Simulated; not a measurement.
# Ga4Se6Si2, PBE: a self-consistent calculation at fixed positions

Program: an electronic-structure code (development build), plane waves with its own PAW datasets. The cell is a known structure type with other elements put in, then strained and with its atoms displaced. It was generated, and needn't be a real material.

## Input

Lengths are in Å, energies in eV and positions fractional. Keys for the starting density, mixing and convergence are left out.

```yaml
crystal:
  lattice:
    - [-0.018251, 6.069979, -0.009279]
    - [5.85947, -3.052578, 0.009576]
    - [-1.012904, 3.048523, -6.904729]
  atoms:
    - { symbol: Ga, position: [0.574845, 0.792699, 0.634388] }
    - { symbol: Ga, position: [0.422818, 0.19759, 0.363676] }
    - { symbol: Ga, position: [0.797954, 0.414498, 0.810898] }
    - { symbol: Ga, position: [0.190003, 0.574798, 0.18786] }
    - { symbol: Se, position: [0.117988, 0.83639, 0.603269] }
    - { symbol: Se, position: [0.871231, 0.165567, 0.402758] }
    - { symbol: Se, position: [0.295007, 0.362873, 0.77372] }
    - { symbol: Se, position: [0.718403, 0.656757, 0.224074] }
    - { symbol: Se, position: [0.239436, 0.011681, 0.005261] }
    - { symbol: Se, position: [0.765913, 0.002416, 0.996987] }
    - { symbol: Si, position: [0.118871, 0.049267, 0.814207] }
    - { symbol: Si, position: [0.880293, 0.965673, 0.192627] }
kpoints:
  mp_grid: { grid: [4, 3, 3], shift: [0.5, 0.5, 0.5] }
magnetization:
  spin_polarized: false
scf:
  occupations: { method: fermi_dirac }
  lower_state_search: "off"
hamiltonian:
  pseudopotentials: { kind: paw }
  xc: pbe
basis:
  ecutwfc: 420
```

## Result

- Free energy: -49205.3446 eV per cell, -4100.4454 eV per atom (its zero depends on the PAW datasets)
- Energy extrapolated to zero smearing: -49205.3440 eV per cell
- Valence electrons: 156
- k-points at the start of the run: 18
- Spin: not polarised

Electrons near each atom are the smooth valence density's integral over a sphere (radii in Å: Ga 1.40, Se 1.40, Si 1.40). The spheres may overlap, only waves up to 11 Å⁻¹ are summed, and the values aren't ionic charges.

| Atom | Electrons |
|---|---|
| Ga 1 | 11.68 |
| Ga 2 | 11.68 |
| Ga 3 | 11.60 |
| Ga 4 | 11.59 |
| Se 5 | 15.63 |
| Se 6 | 15.68 |
| Se 7 | 15.51 |
| Se 8 | 15.55 |
| Se 9 | 15.82 |
| Se 10 | 15.86 |
| Si 11 | 6.78 |
| Si 12 | 7.13 |

Long-wave Fourier components of the smooth valence density, as its integral over the cell times exp(-iG·r), in electrons:

| h k l | d, Å | Re | Im |
|---|---|---|---|
| 0 0 1 | 6.899 | 5.82 | 0.16 |
| 0 1 0 | 5.789 | 18.0 | -1.00 |
| 1 -1 1 | 5.143 | 8.93 | 0.78 |
| 1 0 0 | 5.112 | 6.82 | 1.06 |
| 1 -1 0 | 4.904 | 13.6 | 0.38 |
| 1 0 1 | 4.894 | 15.6 | -1.69 |
| 0 1 -1 | 4.789 | 0.81 | 0.41 |
| 0 1 1 | 4.149 | 5.71 | -2.49 |
| 1 -1 2 | 3.626 | -9.52 | -0.83 |
| 1 0 -1 | 3.608 | -8.65 | 0.56 |
| 0 0 2 | 3.450 | -10.2 | -0.96 |
| 1 0 2 | 3.385 | -3.90 | -0.90 |
| 1 -1 -1 | 3.383 | 1.18 | -0.62 |
| 1 -2 1 | 3.269 | 0.74 | 0.21 |

This state isn't known to be the ground state.
